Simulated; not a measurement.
# Se8Cu4Ce4, a composed functional: a self-consistent calculation at fixed positions

Program: an electronic-structure code (development build), plane waves with its own PAW datasets. The cell is strained, with displaced atoms. It was generated, and needn't be a real material.

## Input

Lengths are in Å, energies in eV and positions fractional. Keys for the starting density, mixing and convergence are left out.

```yaml
crystal:
  lattice:
    - [6.60936, 0.014115, -0.024114]
    - [0.015718, 7.41849, 0.006544]
    - [-0.926223, 0.00425, 7.069457]
  atoms:
    - { symbol: Se, position: [0.564054, 0.283024, 0.027764] }
    - { symbol: Se, position: [0.422244, 0.743203, 0.510927] }
    - { symbol: Se, position: [0.435183, 0.737894, 0.980193] }
    - { symbol: Se, position: [0.582719, 0.232915, 0.526643] }
    - { symbol: Se, position: [0.104879, 0.379393, 0.28412] }
    - { symbol: Se, position: [0.894719, 0.908806, 0.252055] }
    - { symbol: Se, position: [0.911859, 0.595257, 0.718883] }
    - { symbol: Se, position: [0.090467, 0.132734, 0.751447] }
    - { symbol: Cu, position: [0.08476, 0.644836, 0.071066] }
    - { symbol: Cu, position: [0.939673, 0.175584, 0.470675] }
    - { symbol: Cu, position: [0.924633, 0.344505, 0.971477] }
    - { symbol: Cu, position: [0.059036, 0.834768, 0.557073] }
    - { symbol: Ce, position: [0.293741, 0.050805, 0.196086] }
    - { symbol: Ce, position: [0.694155, 0.533247, 0.306257] }
    - { symbol: Ce, position: [0.672221, 0.955715, 0.795748] }
    - { symbol: Ce, position: [0.319325, 0.437392, 0.689358] }
kpoints:
  mp_grid: { grid: [3, 3, 3], shift: [0.0, 0.5, 0.0] }
magnetization:
  spin_polarized: false
scf:
  occupations: { method: fermi_dirac }
  lower_state_search: "off"
hamiltonian:
  pseudopotentials: { kind: paw }
  xc: { exchange: { rpw86: 0.35, rpbe: 0.65 }, correlation: lda }
basis:
  ecutwfc: 420
```

## Result

- Free energy: -97554.2041 eV per cell, -6097.1378 eV per atom (its zero depends on the PAW datasets)
- Energy extrapolated to zero smearing: -97553.6058 eV per cell
- Valence electrons: 252
- k-points at the start of the run: 14
- Spin: not polarised

Electrons near each atom are the smooth valence density's integral over a sphere (radii in Å: Se 1.40, Cu 1.40, Ce 1.40). The spheres may overlap, only waves up to 11 Å⁻¹ are summed, and the values aren't ionic charges.

| Atom | Electrons |
|---|---|
| Se 1 | 15.33 |
| Se 2 | 15.31 |
| Se 3 | 15.28 |
| Se 4 | 15.38 |
| Se 5 | 15.38 |
| Se 6 | 15.21 |
| Se 7 | 15.22 |
| Se 8 | 15.45 |
| Cu 9 | 18.46 |
| Cu 10 | 19.00 |
| Cu 11 | 18.62 |
| Cu 12 | 18.65 |
| Ce 13 | 9.34 |
| Ce 14 | 9.40 |
| Ce 15 | 9.38 |
| Ce 16 | 9.48 |

Long-wave Fourier components of the smooth valence density, as its integral over the cell times exp(-iG·r), in electrons:

| h k l | d, Å | Re | Im |
|---|---|---|---|
| 0 1 0 | 7.418 | -7.68 | -7.83 |
| 0 0 1 | 7.066 | -7.80 | 1.36 |
| 1 0 0 | 6.550 | 45.3 | -1.05 |
| 1 0 -1 | 5.159 | -7.08 | 2.56 |
| 0 1 1 | 5.121 | -26.2 | 2.23 |
| 0 1 -1 | 5.112 | -23.0 | -1.74 |
| 1 1 0 | 4.921 | 19.5 | -3.03 |
| 1 -1 0 | 4.899 | -19.5 | 7.15 |
| 1 0 1 | 4.513 | -7.94 | -4.71 |
| 1 1 -1 | 4.240 | -30.5 | -2.23 |
| 1 -1 -1 | 4.231 | -28.0 | 0.35 |
| 1 1 1 | 3.863 | -16.5 | -2.58 |
| 1 -1 1 | 3.848 | -25.1 | -1.71 |
| 0 2 0 | 3.709 | -45.6 | 1.15 |

This state isn't known to be the ground state.
